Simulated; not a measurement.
# C4B4Tb2, PBE: a self-consistent calculation at fixed positions

Program: an electronic-structure code (development build), plane waves with its own PAW datasets. The cell matches entry 1526163 of the Crystallography Open Database, at 1.033 times its volume per atom.

## Input

Lengths are in Å, energies in eV and positions fractional. Keys for the starting density, mixing and convergence are left out.

```yaml
crystal:
  lattice:
    - [5.41279582, 0.0, 0.0]
    - [0.0, 5.41279582, 0.0]
    - [0.0, 0.0, 3.62753345]
  atoms:
    - { symbol: C, position: [0.1626, 0.6626, 0.5] }
    - { symbol: C, position: [0.3374, 0.1626, 0.5] }
    - { symbol: C, position: [0.8374, 0.3374, 0.5] }
    - { symbol: C, position: [0.6626, 0.8374, 0.5] }
    - { symbol: B, position: [0.3622, 0.8622, 0.5] }
    - { symbol: B, position: [0.1378, 0.3622, 0.5] }
    - { symbol: B, position: [0.6378, 0.1378, 0.5] }
    - { symbol: B, position: [0.8622, 0.6378, 0.5] }
    - { symbol: Tb, position: [0.0, 0.0, 0.0], spin: 6.0 }
    - { symbol: Tb, position: [0.5, 0.5, 0.0], spin: -6.0 }
kpoints:
  mp_grid: { grid: [4, 4, 5], shift: [0.5, 0.5, 0.0] }
magnetization:
  spin_polarized: true
scf:
  occupations: { method: fermi_dirac, width: 0.0265 }
hamiltonian:
  pseudopotentials: { kind: paw }
  xc: pbe
total_charge: 2
basis:
  ecutwfc: 420
```

## Result

- Free energy: -21544.4329 eV per cell, -2154.4433 eV per atom (its zero depends on the PAW datasets)
- Energy extrapolated to zero smearing: -21544.4220 eV per cell
- Valence electrons: 64
- k-points at the start of the run: 40 (the crystal's symmetry wasn't imposed)
- Spin: collinear
- Total spin moment of the cell: about 0.0 μB

Electrons near each atom are the smooth valence density's integral over a sphere (radii in Å: C 1.06, B 1.15, Tb 1.40). The spheres may overlap, only waves up to 11 Å⁻¹ are summed, and the values aren't ionic charges. The spin moments are the program's own, from other spheres that don't overlap.

| Atom | Electrons | Spin moment, μB |
|---|---|---|
| C 1 | 4.16 | 0.00 |
| C 2 | 4.16 | 0.00 |
| C 3 | 4.16 | 0.00 |
| C 4 | 4.16 | 0.00 |
| B 5 | 3.60 | 0.00 |
| B 6 | 3.60 | 0.00 |
| B 7 | 3.60 | 0.00 |
| B 8 | 3.60 | 0.00 |
| Tb 9 | 16.54 | 5.97 |
| Tb 10 | 16.54 | -5.97 |

Long-wave Fourier components of the smooth valence density, as its integral over the cell times exp(-iG·r), in electrons:

| h k l | d, Å | Re | Im |
|---|---|---|---|
| 1 1 0 | 3.827 | 20.7 | 0.00 |
| 1 -1 0 | 3.827 | 20.7 | 0.00 |
| 0 0 1 | 3.627 | 7.80 | 0.00 |
| 0 2 0 | 2.706 | 16.2 | 0.00 |
| 2 0 0 | 2.706 | 16.2 | 0.00 |
| 1 1 1 | 2.633 | 24.6 | 0.00 |
| 1 1 -1 | 2.633 | 24.6 | 0.00 |
| 1 -1 1 | 2.633 | 24.6 | 0.00 |
| 1 -1 -1 | 2.633 | 24.6 | 0.00 |
| 1 2 0 | 2.421 | -2.92 | 0.00 |
| 1 -2 0 | 2.421 | 2.92 | 0.00 |
| 2 1 0 | 2.421 | 2.92 | 0.00 |
| 2 -1 0 | 2.421 | -2.92 | 0.00 |
| 0 2 1 | 2.169 | 20.1 | 0.00 |

This state isn't known to be the ground state. An open f shell has many self-consistent states, and a run often ends in a higher one.
